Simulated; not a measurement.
# SbBeNi, PBE: a self-consistent calculation at fixed positions

Program: an electronic-structure code (development build), plane waves with its own PAW datasets. The cell is a known structure type with other elements put in, then strained and with its atoms displaced. It was generated, and needn't be a real material.

## Input

Lengths are in Å, energies in eV and positions fractional. Keys for the starting density, mixing and convergence are left out.

```yaml
crystal:
  lattice:
    - [0.050637, 2.800755, 2.72478]
    - [2.807041, -0.004042, 2.779459]
    - [2.756033, 2.804427, 0.046965]
  atoms:
    - { symbol: Sb, position: [0.986649, 0.988694, 0.014348] }
    - { symbol: Be, position: [0.510309, 0.506377, 0.495942] }
    - { symbol: Ni, position: [0.245073, 0.237203, 0.253641] }
kpoints:
  mp_grid: { grid: [6, 6, 6], shift: [0.5, 0.0, 0.5] }
magnetization:
  spin_polarized: false
scf:
  occupations: { method: fermi_dirac, width: 0.0375 }
  lower_state_search: "off"
hamiltonian:
  pseudopotentials: { kind: paw }
  xc: pbe
basis:
  ecutwfc: 420
```

## Result

- Free energy: -12417.0961 eV per cell, -4139.0320 eV per atom (its zero depends on the PAW datasets)
- Energy extrapolated to zero smearing: -12417.0939 eV per cell
- Valence electrons: 35
- k-points at the start of the run: 108
- Spin: not polarised

Electrons near each atom are the smooth valence density's integral over a sphere (radii in Å: Sb 1.40, Be 1.31, Ni 1.38). The spheres may overlap, only waves up to 11 Å⁻¹ are summed, and the values aren't ionic charges.

| Atom | Electrons |
|---|---|
| Sb 1 | 13.48 |
| Be 2 | 1.93 |
| Ni 3 | 18.37 |

Long-wave Fourier components of the smooth valence density, as its integral over the cell times exp(-iG·r), in electrons:

| h k l | d, Å | Re | Im |
|---|---|---|---|
| 0 1 0 | 3.233 | 9.86 | -13.4 |
| 1 1 1 | 3.227 | 7.46 | 14.8 |
| 0 0 1 | 3.152 | 8.24 | -14.8 |
| 1 0 0 | 3.147 | 8.99 | -13.1 |
| 1 0 1 | 2.805 | -4.38 | -0.18 |
| 0 1 1 | 2.755 | -4.39 | -0.92 |
| 1 1 0 | 2.727 | -4.45 | -0.25 |
| 1 2 1 | 1.975 | 15.9 | 2.50 |
| 1 -1 0 | 1.965 | 15.9 | -0.44 |
| 1 1 2 | 1.965 | 16.0 | 0.52 |
| 0 1 -1 | 1.958 | 15.8 | 1.97 |
| 2 1 1 | 1.952 | 15.7 | 2.03 |
| 1 0 -1 | 1.903 | 15.4 | 1.48 |
| 1 -1 1 | 1.691 | 4.11 | -9.21 |

This state isn't known to be the ground state.
